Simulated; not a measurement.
# OsI2Cs2Cl4, r2SCAN: a self-consistent calculation at fixed positions

Program: an electronic-structure code (development build), plane waves with its own PAW datasets. The cell is a known structure type with other elements put in, at an estimated volume. It was generated, and needn't be a real material.

## Input

Lengths are in Å, energies in eV and positions fractional. Keys for the starting density, mixing and convergence are left out.

```yaml
crystal:
  lattice:
    - [-4.13733419, 4.13733419, 4.42764355]
    - [4.13733419, -4.13733419, 4.42764355]
    - [4.13733419, 4.13733419, -4.42764355]
  atoms:
    - { symbol: Os, position: [0.0, 0.0, 0.0] }
    - { symbol: I, position: [0.34815, 0.34815, 0.0] }
    - { symbol: I, position: [0.65185, 0.65185, 0.0] }
    - { symbol: Cs, position: [0.75, 0.25, 0.5] }
    - { symbol: Cs, position: [0.25, 0.75, 0.5] }
    - { symbol: Cl, position: [0.20356, 0.20356, 0.40712] }
    - { symbol: Cl, position: [0.20356, 0.79644, 0.0] }
    - { symbol: Cl, position: [0.79644, 0.79644, 0.59288] }
    - { symbol: Cl, position: [0.79644, 0.20356, 0.0] }
kpoints:
  mp_grid: { grid: [3, 3, 3], shift: [0.5, 0.5, 0.5] }
magnetization:
  spin_polarized: false
scf:
  occupations: { method: fermi_dirac }
  lower_state_search: "off"
hamiltonian:
  pseudopotentials: { kind: paw }
  xc: r2scan
basis:
  ecutwfc: 500
```

## Result

- Free energy: -42168.8461 eV per cell, -4685.4273 eV per atom (its zero depends on the PAW datasets)
- Energy extrapolated to zero smearing: -42168.7014 eV per cell
- Valence electrons: 96
- k-points at the start of the run: 6
- Spin: not polarised

Electrons near each atom are the smooth valence density's integral over a sphere (radii in Å: Os 1.40, I 1.40, Cs 1.40, Cl 1.28). The spheres may overlap, only waves up to 11 Å⁻¹ are summed, and the values aren't ionic charges.

| Atom | Electrons |
|---|---|
| Os 1 | 14.60 |
| I 2 | 15.08 |
| I 3 | 15.08 |
| Cs 4 | 6.66 |
| Cs 5 | 6.66 |
| Cl 6 | 6.25 |
| Cl 7 | 6.25 |
| Cl 8 | 6.25 |
| Cl 9 | 6.25 |

Long-wave Fourier components of the smooth valence density, as its integral over the cell times exp(-iG·r), in electrons:

| h k l | d, Å | Re | Im |
|---|---|---|---|
| 0 1 0 | 6.046 | 3.54 | 0.00 |
| 0 1 -1 | 6.046 | 3.54 | 0.00 |
| 1 0 0 | 6.046 | 3.54 | 0.00 |
| 1 0 -1 | 6.046 | 3.54 | 0.00 |
| 0 0 1 | 5.851 | 31.7 | 0.00 |
| 1 -1 0 | 5.851 | 31.7 | 0.00 |
| 1 1 -1 | 4.428 | 13.4 | 0.00 |
| 1 -1 1 | 4.137 | 29.8 | 0.00 |
| 1 -1 -1 | 4.137 | 29.8 | 0.00 |
| 0 2 -1 | 3.531 | 12.0 | 0.00 |
| 1 1 0 | 3.531 | 12.0 | 0.00 |
| 1 1 -2 | 3.531 | 12.0 | 0.00 |
| 2 0 -1 | 3.531 | 12.0 | 0.00 |
| 0 1 1 | 3.414 | -6.76 | 0.00 |

This state isn't known to be the ground state.
